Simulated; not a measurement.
# Mg2Ti2N4, PBE: a self-consistent calculation at fixed positions

Program: an electronic-structure code (development build), plane waves with its own PAW datasets. The cell is a known structure type with other elements put in, at an estimated volume. It was generated, and needn't be a real material.

## Input

Lengths are in Å, energies in eV and positions fractional. Keys for the starting density, mixing and convergence are left out.

```yaml
crystal:
  lattice:
    - [2.90061, 0.0, 0.0]
    - [-1.4503, 2.512007, 0.0]
    - [0.0, 0.0, 10.51332]
  atoms:
    - { symbol: Mg, position: [0.0, 0.0, 0.0] }
    - { symbol: Mg, position: [0.0, 0.0, 0.5] }
    - { symbol: Ti, position: [0.33333, 0.66667, 0.75] }
    - { symbol: Ti, position: [0.66666, 0.33333, 0.25] }
    - { symbol: "N", position: [0.33333, 0.66667, 0.1384] }
    - { symbol: "N", position: [0.66666, 0.33333, 0.6384] }
    - { symbol: "N", position: [0.33333, 0.66667, 0.3616] }
    - { symbol: "N", position: [0.66667, 0.33334, 0.8616] }
kpoints:
  mp_grid: { grid: [7, 7, 2], shift: [0.0, 0.0, 0.5] }
magnetization:
  spin_polarized: false
scf:
  occupations: { method: gaussian, width: 0.0131 }
  lower_state_search: "off"
hamiltonian:
  pseudopotentials: { kind: paw }
  xc: pbe
basis:
  ecutwfc: 420
```

## Result

- Free energy: -10391.5200 eV per cell, -1298.9400 eV per atom (its zero depends on the PAW datasets)
- Energy extrapolated to zero smearing: -10391.5200 eV per cell
- Valence electrons: 64
- k-points at the start of the run: 8
- Spin: not polarised

Electrons near each atom are the smooth valence density's integral over a sphere (radii in Å: Mg 1.40, Ti 1.40, N 1.02). The spheres may overlap, only waves up to 11 Å⁻¹ are summed, and the values aren't ionic charges.

| Atom | Electrons |
|---|---|
| Mg 1 | 9.54 |
| Mg 2 | 9.54 |
| Ti 3 | 11.96 |
| Ti 4 | 11.96 |
| N 5 | 5.03 |
| N 6 | 5.03 |
| N 7 | 5.03 |
| N 8 | 5.03 |

Long-wave Fourier components of the smooth valence density, as the integral over the cell of the density times exp(-iG·r), in electrons:

| h k l | d, Å | Re | Im |
|---|---|---|---|
| 0 0 2 | 5.257 | -5.43 | 0.00 |
| 0 0 4 | 2.628 | 14.5 | 0.00 |
| 0 1 0 | 2.512 | 0.91 | 0.00 |
| 1 0 0 | 2.512 | 0.91 | 0.00 |
| 1 -1 0 | 2.512 | 0.91 | 0.00 |
| 1 0 1 | 2.443 | 2.91 | 0.00 |
| 1 0 -1 | 2.443 | -2.91 | 0.00 |
| 0 1 1 | 2.443 | -2.91 | 0.00 |
| 0 1 -1 | 2.443 | 2.91 | 0.00 |
| 1 -1 1 | 2.443 | -2.91 | 0.00 |
| 1 -1 -1 | 2.443 | 2.91 | 0.00 |
| 1 0 2 | 2.267 | 18.9 | 0.00 |
| 1 0 -2 | 2.267 | 18.9 | 0.00 |
| 0 1 2 | 2.267 | 18.9 | 0.00 |

This state isn't known to be the ground state.
